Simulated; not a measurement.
# Ru2YbSn2, a composed functional: a self-consistent calculation at fixed positions

Program: an electronic-structure code (development build), plane waves with its own PAW datasets. The cell is a known structure type with other elements put in, at an estimated volume. It was generated, and needn't be a real material.

## Input

Lengths are in Å, energies in eV and positions fractional. Keys for the starting density, mixing and convergence are left out.

```yaml
crystal:
  lattice:
    - [0.0, 4.447519, 0.0]
    - [4.447519, 0.0, 0.0]
    - [2.223759, 2.223759, -5.091243]
  atoms:
    - { symbol: Ru, position: [0.75, 0.25, 0.5] }
    - { symbol: Ru, position: [0.25, 0.75, 0.5] }
    - { symbol: Yb, position: [0.0, 0.0, 0.0] }
    - { symbol: Sn, position: [0.375, 0.375, 0.25] }
    - { symbol: Sn, position: [0.625, 0.625, 0.75] }
kpoints:
  mp_grid: { grid: [5, 5, 4], shift: [0.5, 0.5, 0.0] }
magnetization:
  spin_polarized: false
scf:
  occupations: { method: gaussian, width: 0.0123 }
  lower_state_search: standard
hamiltonian:
  pseudopotentials: { kind: paw }
  xc: { exchange: r2scan, correlation: pbe }
basis:
  ecutwfc: 500
```

## Result

- Free energy: -37661.1233 eV per cell, -7532.2247 eV per atom (its zero depends on the PAW datasets)
- Energy extrapolated to zero smearing: -37661.1230 eV per cell
- Valence electrons: 84
- k-points at the start of the run: 33
- Spin: not polarised

Electrons near each atom are the smooth valence density's integral over a sphere (radii in Å: Ru 1.40, Yb 1.40, Sn 1.40). The spheres may overlap, only waves up to 11 Å⁻¹ are summed, and the values aren't ionic charges.

| Atom | Electrons |
|---|---|
| Ru 1 | 15.29 |
| Ru 2 | 15.29 |
| Yb 3 | 21.94 |
| Sn 4 | 12.76 |
| Sn 5 | 12.76 |

Long-wave Fourier components of the smooth valence density, as its integral over the cell times exp(-iG·r), in electrons:

| h k l | d, Å | Re | Im |
|---|---|---|---|
| 0 0 1 | 5.091 | -6.31 | 0.00 |
| 0 1 0 | 4.076 | 4.68 | 0.00 |
| 0 1 1 | 4.076 | 4.67 | 0.00 |
| 1 0 0 | 4.076 | 4.68 | 0.00 |
| 1 0 1 | 4.076 | 4.67 | 0.00 |
| 1 1 1 | 3.145 | 13.6 | 0.00 |
| 1 -1 0 | 3.145 | 13.6 | 0.00 |
| 0 1 2 | 2.698 | 25.8 | 0.00 |
| 0 1 -1 | 2.698 | 25.8 | 0.00 |
| 1 0 2 | 2.698 | 25.8 | 0.00 |
| 1 0 -1 | 2.698 | 25.8 | 0.00 |
| 1 1 0 | 2.676 | 32.6 | 0.00 |
| 1 -1 1 | 2.676 | 32.6 | 0.00 |
| 1 -1 -1 | 2.676 | 32.6 | 0.00 |

This state isn't known to be the ground state.
